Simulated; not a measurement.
# YSb, r2SCAN: a self-consistent calculation at fixed positions

Program: an electronic-structure code (development build), plane waves with its own PAW datasets. The cell is a known structure type with other elements put in, then strained and with its atoms displaced. It was generated, and needn't be a real material.

## Input

Lengths are in Å, energies in eV and positions fractional. Keys for the starting density, mixing and convergence are left out.

```yaml
crystal:
  lattice:
    - [-0.000163, 3.122573, 3.123035]
    - [3.122691, -0.000234, 3.123106]
    - [3.122741, 3.122693, -0.000283]
  atoms:
    - { symbol: "Y", position: [0.089654, 0.034944, 0.912817] }
    - { symbol: Sb, position: [0.490099, 0.530867, 0.468101] }
kpoints:
  mp_grid: { grid: [5, 5, 5], shift: [0.0, 0.0, 0.0] }
magnetization:
  spin_polarized: false
scf:
  occupations: { method: gaussian, width: 0.1552 }
  lower_state_search: "off"
hamiltonian:
  pseudopotentials: { kind: paw }
  xc: r2scan
basis:
  ecutwfc: 500
```

## Result

- Free energy: -10361.3185 eV per cell, -5180.6593 eV per atom (its zero depends on the PAW datasets)
- Energy extrapolated to zero smearing: -10361.3183 eV per cell
- Valence electrons: 26
- k-points at the start of the run: 63
- Spin: not polarised

Electrons near each atom are the smooth valence density's integral over a sphere (radii in Å: Y 1.40, Sb 1.40). The spheres may overlap, only waves up to 11 Å⁻¹ are summed, and the values aren't ionic charges.

| Atom | Electrons |
|---|---|
| Y 1 | 8.80 |
| Sb 2 | 13.37 |

Long-wave Fourier components of the smooth valence density, as its integral over the cell times exp(-iG·r), in electrons:

| h k l | d, Å | Re | Im |
|---|---|---|---|
| 0 0 1 | 3.606 | -4.77 | 1.23 |
| 0 1 0 | 3.606 | -4.01 | 0.62 |
| 1 0 0 | 3.606 | -5.01 | -4.03 |
| 1 1 1 | 3.606 | -4.20 | -2.18 |
| 1 1 0 | 3.123 | 13.0 | -5.00 |
| 0 1 1 | 3.123 | 14.4 | 1.80 |
| 1 0 1 | 3.123 | 14.3 | 2.32 |
| 0 1 -1 | 2.208 | 8.46 | -4.86 |
| 1 0 -1 | 2.208 | 7.97 | -3.97 |
| 1 2 1 | 2.208 | 9.51 | -2.30 |
| 1 -1 0 | 2.208 | 9.54 | 0.49 |
| 2 1 1 | 2.208 | 8.85 | -1.60 |
| 1 1 2 | 2.208 | 9.54 | 2.78 |
| 1 1 -1 | 1.883 | -4.42 | -0.72 |

This state isn't known to be the ground state.
